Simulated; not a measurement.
# Co4Tb2, a composed functional: a self-consistent calculation at fixed positions

Program: an electronic-structure code (development build), plane waves with its own PAW datasets. The cell is strained, with displaced atoms. It was generated, and needn't be a real material.

## Input

Lengths are in Å, energies in eV and positions fractional. Keys for the starting density, mixing and convergence are left out.

```yaml
crystal:
  lattice:
    - [4.922787, 0.056501, 0.08801]
    - [-2.412462, 4.528781, -0.002161]
    - [0.039539, -2.998402, 4.175895]
  atoms:
    - { symbol: Co, position: [0.503827, 0.002545, 0.999656] }
    - { symbol: Co, position: [0.977609, 0.495318, 0.010705] }
    - { symbol: Co, position: [0.497402, 0.507471, 0.01596] }
    - { symbol: Co, position: [0.485779, 0.978409, 0.483616] }
    - { symbol: Tb, position: [0.141646, 0.230592, 0.357036] }
    - { symbol: Tb, position: [0.842534, 0.73239, 0.606753] }
kpoints:
  mp_grid: { grid: [4, 5, 4], shift: [0.5, 0.5, 0.0] }
magnetization:
  spin_polarized: false
scf:
  occupations: { method: fermi_dirac }
  lower_state_search: "off"
hamiltonian:
  pseudopotentials: { kind: paw }
  xc: { exchange: b88, correlation: pbe }
basis:
  ecutwfc: 420
```

## Result

- Free energy: -40473.7871 eV per cell, -6745.6312 eV per atom (its zero depends on the PAW datasets)
- Energy extrapolated to zero smearing: -40472.9395 eV per cell
- Valence electrons: 106
- k-points at the start of the run: 40
- Spin: not polarised

Electrons near each atom are the smooth valence density's integral over a sphere (radii in Å: Co 1.39, Tb 1.40). The spheres may overlap, only waves up to 11 Å⁻¹ are summed, and the values aren't ionic charges.

| Atom | Electrons |
|---|---|
| Co 1 | 16.73 |
| Co 2 | 16.70 |
| Co 3 | 16.76 |
| Co 4 | 16.73 |
| Tb 5 | 17.10 |
| Tb 6 | 17.06 |

Long-wave Fourier components of the smooth valence density, as its integral over the cell times exp(-iG·r), in electrons:

| h k l | d, Å | Re | Im |
|---|---|---|---|
| 0 1 -1 | 4.260 | -8.61 | -2.88 |
| 0 0 1 | 4.201 | 8.67 | -6.22 |
| 1 0 0 | 4.179 | -12.1 | 1.69 |
| 1 -1 0 | 4.035 | -5.69 | -1.44 |
| 0 1 0 | 3.724 | 0.04 | 1.92 |
| 1 -1 1 | 3.583 | -4.25 | -0.46 |
| 1 0 -1 | 3.526 | 3.80 | 1.14 |
| 1 1 -1 | 2.610 | 20.6 | 1.04 |
| 1 0 1 | 2.605 | -20.3 | 1.01 |
| 0 1 -2 | 2.570 | -19.9 | -2.44 |
| 1 -2 1 | 2.560 | 19.9 | -2.35 |
| 1 -1 -1 | 2.514 | -19.4 | 1.78 |
| 2 -1 0 | 2.460 | 18.9 | -3.89 |
| 1 1 0 | 2.251 | -34.7 | -6.40 |

This state isn't known to be the ground state.
